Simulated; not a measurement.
# NiV2Te4, PBE: a self-consistent calculation at fixed positions

Program: an electronic-structure code (development build), plane waves with its own PAW datasets. The cell is a known structure type with other elements put in, then strained and with its atoms displaced. It was generated, and needn't be a real material.

## Input

Lengths are in Å, energies in eV and positions fractional. Keys for the starting density, mixing and convergence are left out.

```yaml
crystal:
  lattice:
    - [-0.093291, 3.770796, 0.052499]
    - [7.351049, -2.061001, 0.087087]
    - [3.030632, -0.158908, -5.53964]
  atoms:
    - { symbol: Ni, position: [0.049153, 0.027182, 0.004537], spin: 2, spin_axis: [-0.18091, -0.80911, 0.55911] }
    - { symbol: V, position: [0.779037, 0.486904, 0.317878], spin: 2, spin_axis: [0.12765, 0.90863, -0.39761] }
    - { symbol: V, position: [0.280183, 0.520854, 0.68846], spin: 2, spin_axis: [0.53996, -0.7132, -0.44697] }
    - { symbol: Te, position: [0.650621, 0.264493, 0.008062] }
    - { symbol: Te, position: [0.376139, 0.717392, 0.981273] }
    - { symbol: Te, position: [0.088621, 0.191422, 0.553672] }
    - { symbol: Te, position: [0.880909, 0.793248, 0.440677] }
kpoints:
  mp_grid: { grid: [5, 3, 3], shift: [0.0, 0.5, 0.0] }
magnetization:
  noncollinear: true
  spin_orbit: false
scf:
  occupations: { method: fermi_dirac }
hamiltonian:
  pseudopotentials: { kind: paw }
  xc: pbe
basis:
  ecutwfc: 420
```

## Result

- Free energy: -39585.5185 eV per cell, -5655.0741 eV per atom (its zero depends on the PAW datasets)
- Energy extrapolated to zero smearing: -39585.3990 eV per cell
- Valence electrons: 108
- k-points at the start of the run: 45
- Spin: spinor wavefunctions
- Total spin moment of the cell: about (0.0, 0.0, 0.0) μB

Electrons near each atom are the smooth valence density's integral over a sphere (radii in Å: Ni 1.38, V 1.40, Te 1.40). The spheres may overlap, only waves up to 11 Å⁻¹ are summed, and the values aren't ionic charges. The spin moments are the program's own, under a smooth weight round each atom that overlaps its neighbours', so an atom can show some of a neighbour's spin and they needn't add up to the total.

| Atom | Electrons | Spin moment (x, y, z), μB |
|---|---|---|
| Ni 1 | 17.71 | 0.01, -0.02, 0.00 |
| V 2 | 12.07 | -0.24, 1.13, -0.03 |
| V 3 | 12.13 | 0.24, -1.07, 0.01 |
| Te 4 | 14.20 | 0.00, 0.00, 0.00 |
| Te 5 | 14.14 | 0.00, -0.01, 0.00 |
| Te 6 | 14.19 | 0.00, -0.01, 0.00 |
| Te 7 | 14.28 | 0.00, 0.01, 0.00 |

Long-wave Fourier components of the smooth valence density, as its integral over the cell times exp(-iG·r), in electrons:

| h k l | d, Å | Re | Im |
|---|---|---|---|
| 0 1 0 | 6.460 | -1.86 | -2.10 |
| 0 1 1 | 5.751 | 17.6 | -4.05 |
| 0 0 1 | 5.584 | 9.12 | 0.16 |
| 1 -1 0 | 3.644 | 16.5 | 1.14 |
| 0 2 1 | 3.620 | 10.9 | -5.67 |
| 1 0 0 | 3.588 | 16.9 | -1.68 |
| 0 1 -1 | 3.496 | 8.91 | -2.53 |
| 1 -1 -1 | 3.304 | 7.44 | -2.23 |
| 0 2 0 | 3.230 | -4.55 | -9.33 |
| 1 0 1 | 3.167 | 6.85 | -8.52 |
| 0 1 2 | 3.152 | 13.1 | -5.37 |
| 1 -2 -1 | 2.997 | 24.6 | -1.23 |
| 1 0 -1 | 2.889 | -31.9 | -1.08 |
| 1 -2 0 | 2.877 | 26.6 | -3.05 |

This state isn't known to be the ground state.
